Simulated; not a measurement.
# MgO2, r2SCAN: a self-consistent calculation at fixed positions

Program: an electronic-structure code (development build), plane waves with its own PAW datasets. The system is an isolated atom, molecule or cluster in a periodic box.

## Input

Lengths are in Å, energies in eV and positions fractional. Keys for the starting density, mixing and convergence are left out.

```yaml
crystal:
  lattice:
    - [10.811541, 0.0, 0.0]
    - [0.0, 10.811541, 0.0]
    - [0.0, 0.0, 10.811541]
  atoms:
    - { symbol: Mg, position: [0.5, 0.5, 0.5] }
    - { symbol: O, position: [0.647228776, 0.5, 0.602137095] }
    - { symbol: O, position: [0.352771224, 0.5, 0.602137095] }
kpoints:
  mp_grid: { grid: [1, 1, 1], shift: [0.0, 0.0, 0.0] }
magnetization:
  spin_polarized: false
scf:
  occupations: { method: fermi_dirac }
  lower_state_search: "off"
hamiltonian:
  pseudopotentials: { kind: paw }
  xc: r2scan
basis:
  ecutwfc: 500
```

## Result

- Free energy: -3055.2992 eV per cell, -1018.4331 eV per atom (its zero depends on the PAW datasets)
- Energy extrapolated to zero smearing: -3055.1416 eV per cell
- Valence electrons: 22
- k-points at the start of the run: 1
- Spin: not polarised

Electrons near each atom are the smooth valence density's integral over a sphere (radii in Å: Mg 1.40, O 0.95). The spheres may overlap, only waves up to 11 Å⁻¹ are summed, and the values aren't ionic charges.

| Atom | Electrons |
|---|---|
| Mg 1 | 9.19 |
| O 2 | 5.34 |
| O 3 | 5.34 |

Long-wave Fourier components of the smooth valence density, as its integral over the cell times exp(-iG·r), in electrons:

| h k l | d, Å | Re | Im |
|---|---|---|---|
| 0 0 1 | 10.812 | -18.9 | 7.67 |
| 0 1 0 | 10.812 | -21.4 | 0.00 |
| 1 0 0 | 10.812 | -16.3 | 0.00 |
| 0 1 1 | 7.645 | 18.4 | -7.41 |
| 0 1 -1 | 7.645 | 18.4 | 7.41 |
| 1 0 1 | 7.645 | 14.5 | -4.52 |
| 1 0 -1 | 7.645 | 14.5 | 4.52 |
| 1 1 0 | 7.645 | 15.9 | 0.00 |
| 1 -1 0 | 7.645 | 15.9 | 0.00 |
| 1 1 1 | 6.242 | -14.1 | 4.37 |
| 1 1 -1 | 6.242 | -14.1 | -4.37 |
| 1 -1 1 | 6.242 | -14.1 | 4.37 |
| 1 -1 -1 | 6.242 | -14.1 | -4.37 |
| 0 0 2 | 5.406 | 11.6 | -11.2 |

This state isn't known to be the ground state.
